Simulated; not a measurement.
# Zn2Si2Eu2, a composed functional: a self-consistent calculation at fixed positions

Program: an electronic-structure code (development build), plane waves with its own PAW datasets. The cell is strained, with displaced atoms. It was generated, and needn't be a real material.

## Input

Lengths are in Å, energies in eV and positions fractional. Keys for the starting density, mixing and convergence are left out.

```yaml
crystal:
  lattice:
    - [2.203048, 3.857676, -0.020857]
    - [-2.212863, 3.863343, -0.017998]
    - [-0.005724, -0.044929, 8.959858]
  atoms:
    - { symbol: Zn, position: [0.337856, 0.390158, 0.271205] }
    - { symbol: Zn, position: [0.595852, 0.760562, 0.72492] }
    - { symbol: Si, position: [0.364205, 0.315879, 0.748511] }
    - { symbol: Si, position: [0.653919, 0.747589, 0.26089] }
    - { symbol: Eu, position: [0.957359, 0.047965, 0.003124], spin: 7.0 }
    - { symbol: Eu, position: [0.003088, 0.980075, 0.478317], spin: -7.0 }
kpoints:
  mp_grid: { grid: [3, 3, 1], shift: [0, 0, 0] }
magnetization:
  spin_polarized: true
scf:
  occupations: { method: fermi_dirac }
hamiltonian:
  pseudopotentials: { kind: paw }
  xc:
    exchange: pbe
    correlation: pbe
    exx: { coeff: 0.267, omega: 0.145 }
basis:
  ecutwfc: 420
```

## Result

The hybrid ran on the mesh above. Its free energy and density were then corrected to a 5×5×2 mesh, by adding the change that a PBE run showed between the two meshes.

- Free energy: -25450.1183 eV per cell, -4241.6864 eV per atom (its zero depends on the PAW datasets)
- Valence electrons: 66
- k-points at the start of the run: 5
- Spin: collinear
- Total spin moment of the cell: about -0.2 μB

Electrons near each atom are the smooth valence density's integral over a sphere (radii in Å: Zn 1.40, Si 1.40, Eu 1.40). The spheres may overlap, only waves up to 11 Å⁻¹ are summed, and the values aren't ionic charges. The spin moments are the program's own, from other spheres that don't overlap.

| Atom | Electrons | Spin moment, μB |
|---|---|---|
| Zn 1 | 11.30 | -0.01 |
| Zn 2 | 11.34 | -0.01 |
| Si 3 | 3.30 | 0.00 |
| Si 4 | 3.28 | 0.00 |
| Eu 5 | 14.77 | 6.94 |
| Eu 6 | 14.85 | -6.90 |

Long-wave Fourier components of the smooth valence density, as its integral over the cell times exp(-iG·r), in electrons:

| h k l | d, Å | Re | Im |
|---|---|---|---|
| 0 0 1 | 8.960 | -3.48 | -2.46 |
| 0 0 2 | 4.480 | 1.09 | 2.77 |
| 1 1 0 | 3.860 | 13.7 | 3.48 |
| 0 1 0 | 3.837 | 15.3 | 1.59 |
| 1 0 0 | 3.829 | 7.76 | 0.31 |
| 1 1 -1 | 3.558 | -12.5 | 3.89 |
| 0 1 -1 | 3.532 | 12.0 | -10.7 |
| 1 1 1 | 3.532 | 15.1 | -6.99 |
| 1 0 -1 | 3.529 | 11.8 | 7.83 |
| 0 1 1 | 3.523 | -10.9 | -0.15 |
| 1 0 1 | 3.513 | -8.63 | -1.26 |
| 0 0 3 | 2.986 | 8.17 | -4.24 |
| 1 1 -2 | 2.939 | 30.5 | -4.84 |
| 0 1 -2 | 2.920 | 21.0 | -4.89 |

This state isn't known to be the ground state.
